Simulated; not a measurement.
# K2OsO2Cl3, a composed functional: a self-consistent calculation at fixed positions

Program: an electronic-structure code (development build), plane waves with its own PAW datasets. The cell is a crystal's, with a point defect. It was generated, and needn't be a real material.

## Input

Lengths are in Å, energies in eV and positions fractional. Keys for the starting density, mixing and convergence are left out.

```yaml
crystal:
  lattice:
    - [-3.441129, 3.51699, 4.362092]
    - [3.557197, -3.479632, 4.424964]
    - [3.515447, 3.55395, -4.33225]
  atoms:
    - { symbol: K, position: [0.750384, 0.247943, 0.492002] }
    - { symbol: K, position: [0.247817, 0.754079, 0.499216] }
    - { symbol: Os, position: [6.7e-05, 0.013465, 0.004421] }
    - { symbol: O, position: [0.199833, 0.202405, 0.996591] }
    - { symbol: O, position: [0.800899, 0.802443, 0.997974] }
    - { symbol: Cl, position: [0.242937, 0.233419, 0.47841] }
    - { symbol: Cl, position: [0.245316, 0.763533, 0.99883] }
    - { symbol: Cl, position: [0.75833, 0.758735, 0.505001] }
kpoints:
  mp_grid: { grid: [3, 3, 4], shift: [0.5, 0.5, 0.5] }
magnetization:
  spin_polarized: false
scf:
  occupations: { method: cold, width: 0.0135 }
  lower_state_search: "off"
hamiltonian:
  pseudopotentials: { kind: paw }
  xc: { exchange: r2scan, correlation: pbesol }
total_charge: 2
basis:
  ecutwfc: 500
```

## Result

- Free energy: -18910.3061 eV per cell, -2363.7883 eV per atom (its zero depends on the PAW datasets)
- Energy extrapolated to zero smearing: -18910.3062 eV per cell
- Valence electrons: 65
- k-points at the start of the run: 18
- Spin: not polarised

Electrons near each atom are the smooth valence density's integral over a sphere (radii in Å: K 1.40, Os 1.40, O 0.95, Cl 1.28). The spheres may overlap, only waves up to 11 Å⁻¹ are summed, and the values aren't ionic charges.

| Atom | Electrons |
|---|---|
| K 1 | 7.77 |
| K 2 | 7.77 |
| Os 3 | 15.30 |
| O 4 | 5.61 |
| O 5 | 5.57 |
| Cl 6 | 6.11 |
| Cl 7 | 6.03 |
| Cl 8 | 6.06 |

Long-wave Fourier components of the smooth valence density, as its integral over the cell times exp(-iG·r), in electrons:

| h k l | d, Å | Re | Im |
|---|---|---|---|
| 0 1 0 | 5.579 | 17.9 | 4.68 |
| 1 0 0 | 5.529 | 17.1 | -5.74 |
| 0 1 -1 | 5.486 | 16.8 | 4.87 |
| 1 0 -1 | 5.439 | 16.2 | -5.46 |
| 0 0 1 | 5.052 | 3.78 | -1.08 |
| 1 -1 0 | 4.948 | 14.9 | -0.06 |
| 1 1 -1 | 4.392 | 4.93 | -0.62 |
| 1 -1 -1 | 3.535 | 18.6 | 0.96 |
| 1 -1 1 | 3.535 | 18.6 | 0.40 |
| 1 1 0 | 3.356 | 9.20 | -1.09 |
| 0 2 -1 | 3.306 | 16.9 | -0.61 |
| 1 1 -2 | 3.275 | 8.92 | -0.10 |
| 2 0 -1 | 3.264 | 16.7 | -0.58 |
| 0 1 1 | 3.024 | 10.1 | 2.35 |

This state isn't known to be the ground state.
